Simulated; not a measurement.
# Ni2Au4, a composed functional: a self-consistent calculation at fixed positions

Program: an electronic-structure code (development build), plane waves with its own PAW datasets. The cell is a known structure type with other elements put in, then strained and with its atoms displaced. It was generated, and needn't be a real material.

## Input

Lengths are in Å, energies in eV and positions fractional. Keys for the starting density, mixing and convergence are left out.

```yaml
crystal:
  lattice:
    - [5.378425, 0.148377, -0.034674]
    - [0.148377, 5.239297, -0.062547]
    - [-0.0237, -0.042752, 3.519734]
  atoms:
    - { symbol: Ni, position: [0.952828, 0.045851, 0.009843] }
    - { symbol: Ni, position: [0.458303, 0.514445, 0.486028] }
    - { symbol: Au, position: [0.292261, 0.308979, 0.973593] }
    - { symbol: Au, position: [0.195622, 0.812181, 0.539133] }
    - { symbol: Au, position: [0.688464, 0.708288, 0.052548] }
    - { symbol: Au, position: [0.828198, 0.170976, 0.503996] }
kpoints:
  mp_grid: { grid: [2, 2, 4], shift: [0, 0, 0] }
magnetization:
  spin_polarized: false
scf:
  occupations: { method: fermi_dirac }
hamiltonian:
  pseudopotentials: { kind: paw }
  xc: { preset: r2scan0, exx: 0.173 }
basis:
  ecutwfc: 500
```

## Result

The hybrid ran on the mesh above. Its free energy and density were then corrected to a 4×4×5 mesh, by adding the change that an r2SCAN run showed between the two meshes.

- Free energy: -64323.0528 eV per cell, -10720.5088 eV per atom (its zero depends on the PAW datasets)
- Valence electrons: 112
- k-points at the start of the run: 12
- Spin: not polarised

Electrons near each atom are the smooth valence density's integral over a sphere (radii in Å: Ni 1.38, Au 1.40). The spheres may overlap, only waves up to 11 Å⁻¹ are summed, and the values aren't ionic charges.

| Atom | Electrons |
|---|---|
| Ni 1 | 19.86 |
| Ni 2 | 18.93 |
| Au 3 | 18.07 |
| Au 4 | 18.24 |
| Au 5 | 18.00 |
| Au 6 | 18.75 |

Long-wave Fourier components of the smooth valence density, as its integral over the cell times exp(-iG·r), in electrons:

| h k l | d, Å | Re | Im |
|---|---|---|---|
| 1 0 0 | 5.372 | 2.53 | -1.09 |
| 0 1 0 | 5.232 | 3.16 | -1.82 |
| 1 1 0 | 3.857 | 35.5 | 1.94 |
| 1 -1 0 | 3.648 | 35.6 | 18.6 |
| 0 0 1 | 3.519 | -0.39 | -0.74 |
| 1 0 -1 | 2.960 | 1.98 | 4.62 |
| 0 1 -1 | 2.952 | 6.74 | -7.23 |
| 1 0 1 | 2.927 | 17.2 | 9.27 |
| 0 1 1 | 2.889 | 12.6 | -3.45 |
| 2 0 0 | 2.686 | -8.66 | 13.8 |
| 1 1 -1 | 2.634 | -33.3 | -3.66 |
| 0 2 0 | 2.616 | -6.00 | -8.79 |
| 1 1 1 | 2.566 | -37.7 | 0.62 |
| 1 -1 1 | 2.543 | 32.9 | -2.24 |

This state isn't known to be the ground state.
